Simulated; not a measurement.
# DyPd3, PBE: a self-consistent calculation at fixed positions

Program: an electronic-structure code (development build), plane waves with its own PAW datasets. The cell matches entry 1527347 of the Crystallography Open Database, at 1.024 times its volume per atom.

## Input

Lengths are in Å, energies in eV and positions fractional. Keys for the starting density, mixing and convergence are left out.

```yaml
crystal:
  lattice:
    - [4.098678, 0.0, 0.0]
    - [0.0, 4.098678, 0.0]
    - [0.0, 0.0, 4.098678]
  atoms:
    - { symbol: Dy, position: [0.0, 0.0, 0.0] }
    - { symbol: Pd, position: [0.0, 0.5, 0.5] }
    - { symbol: Pd, position: [0.5, 0.0, 0.5] }
    - { symbol: Pd, position: [0.5, 0.5, 0.0] }
kpoints:
  mp_grid: { grid: [5, 5, 5], shift: [0.0, 0.0, 0.0] }
magnetization:
  spin_polarized: false
scf:
  occupations: { method: fermi_dirac }
  lower_state_search: "off"
hamiltonian:
  pseudopotentials: { kind: paw }
  xc: pbe
basis:
  ecutwfc: 420
```

## Result

- Free energy: -31523.1598 eV per cell, -7880.7899 eV per atom (its zero depends on the PAW datasets)
- Energy extrapolated to zero smearing: -31522.7285 eV per cell
- Valence electrons: 74
- k-points at the start of the run: 10
- Spin: not polarised

Electrons near each atom are the smooth valence density's integral over a sphere (radii in Å: Dy 1.40, Pd 1.40). The spheres may overlap, only waves up to 11 Å⁻¹ are summed, and the values aren't ionic charges.

| Atom | Electrons |
|---|---|
| Dy 1 | 18.06 |
| Pd 2 | 17.32 |
| Pd 3 | 17.32 |
| Pd 4 | 17.32 |

Long-wave Fourier components of the smooth valence density, as its integral over the cell times exp(-iG·r), in electrons:

| h k l | d, Å | Re | Im |
|---|---|---|---|
| 0 0 1 | 4.099 | 1.04 | 0.00 |
| 0 1 0 | 4.099 | 1.04 | 0.00 |
| 1 0 0 | 4.099 | 1.04 | 0.00 |
| 0 1 1 | 2.898 | 1.00 | 0.00 |
| 0 1 -1 | 2.898 | 1.00 | 0.00 |
| 1 0 1 | 2.898 | 1.00 | 0.00 |
| 1 0 -1 | 2.898 | 1.00 | 0.00 |
| 1 1 0 | 2.898 | 1.00 | 0.00 |
| 1 -1 0 | 2.898 | 1.00 | 0.00 |
| 1 1 1 | 2.366 | 38.1 | 0.00 |
| 1 1 -1 | 2.366 | 38.1 | 0.00 |
| 1 -1 1 | 2.366 | 38.1 | 0.00 |
| 1 -1 -1 | 2.366 | 38.1 | 0.00 |
| 0 0 2 | 2.049 | 31.9 | 0.00 |

This state isn't known to be the ground state.
